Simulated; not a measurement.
# Ba2Ni2F8, PBE +U: a self-consistent calculation at fixed positions

Program: an electronic-structure code (development build), plane waves with its own PAW datasets. The cell is strained, with displaced atoms. It was generated, and needn't be a real material.

## Input

Lengths are in Å, energies in eV and positions fractional. Keys for the starting density, mixing and convergence are left out.

```yaml
crystal:
  lattice:
    - [4.227256, -5.0e-05, -0.034281]
    - [2.113715, -7.38715, 0.042132]
    - [0.047871, 0.047508, -5.907327]
  atoms:
    - { symbol: Ba, position: [0.141121, 0.705177, 0.236835] }
    - { symbol: Ba, position: [0.845976, 0.295334, 0.727622] }
    - { symbol: Ni, position: [0.404275, 0.20329, 0.336806], spin: 2.0 }
    - { symbol: Ni, position: [0.662379, 0.814675, 0.783905], spin: -2.0 }
    - { symbol: F, position: [0.295051, 0.424341, 0.484716] }
    - { symbol: F, position: [0.714319, 0.603051, 0.964578] }
    - { symbol: F, position: [0.352993, 0.346393, 0.010325] }
    - { symbol: F, position: [0.619916, 0.693727, 0.493492] }
    - { symbol: F, position: [0.450828, 0.974191, 0.046157] }
    - { symbol: F, position: [0.446096, 0.045692, 0.596691] }
    - { symbol: F, position: [0.889981, 0.149872, 0.236539] }
    - { symbol: F, position: [0.069574, 0.865704, 0.761167] }
kpoints:
  mp_grid: { grid: [5, 3, 3], shift: [0.0, 0.5, 0.5] }
magnetization:
  spin_polarized: true
scf:
  occupations: { method: fermi_dirac }
hamiltonian:
  pseudopotentials: { kind: paw }
  xc: pbe
  hubbard:
    projectors: all-electron-ortho-atomic
    sites: [{ species: Ni, l: d, u_eff: 2.87 }]
basis:
  ecutwfc: 420
```

## Result

- Free energy: -30054.0646 eV per cell, -2504.5054 eV per atom (its zero depends on the PAW datasets)
- Energy extrapolated to zero smearing: -30054.0645 eV per cell
- Valence electrons: 112
- k-points at the start of the run: 23
- Spin: collinear
- Total spin moment of the cell: about 0.0 μB

Electrons near each atom are the smooth valence density's integral over a sphere (radii in Å: Ba 1.40, Ni 1.38, F 0.96). The spheres may overlap, only waves up to 11 Å⁻¹ are summed, and the values aren't ionic charges. The spin moments are the program's own, from other spheres that don't overlap.

| Atom | Electrons | Spin moment, μB |
|---|---|---|
| Ba 1 | 7.35 | 0.00 |
| Ba 2 | 7.34 | 0.00 |
| Ni 3 | 17.46 | 1.61 |
| Ni 4 | 17.74 | -1.64 |
| F 5 | 6.76 | 0.04 |
| F 6 | 6.73 | -0.04 |
| F 7 | 6.68 | 0.03 |
| F 8 | 6.73 | -0.03 |
| F 9 | 6.67 | -0.02 |
| F 10 | 6.72 | 0.02 |
| F 11 | 6.65 | 0.08 |
| F 12 | 6.71 | -0.06 |

Long-wave Fourier components of the smooth valence density, as its integral over the cell times exp(-iG·r), in electrons:

| h k l | d, Å | Re | Im |
|---|---|---|---|
| 0 1 0 | 7.386 | 11.2 | -0.07 |
| 0 0 1 | 5.906 | -3.48 | 3.99 |
| 0 1 -1 | 4.649 | 25.0 | 5.67 |
| 0 1 1 | 4.577 | -25.1 | 13.8 |
| 1 1 0 | 4.064 | -28.3 | 5.88 |
| 1 0 0 | 4.064 | -26.6 | 1.31 |
| 0 2 0 | 3.693 | -23.4 | 2.28 |
| 1 0 1 | 3.379 | -14.9 | 10.4 |
| 1 1 1 | 3.366 | 16.0 | -12.8 |
| 1 1 -1 | 3.331 | -11.1 | -0.11 |
| 1 0 -1 | 3.317 | 25.4 | 6.37 |
| 1 2 0 | 3.208 | 7.86 | -6.38 |
| 1 -1 0 | 3.207 | 15.1 | -3.38 |
| 0 2 -1 | 3.154 | 32.8 | 5.77 |

This state isn't known to be the ground state.
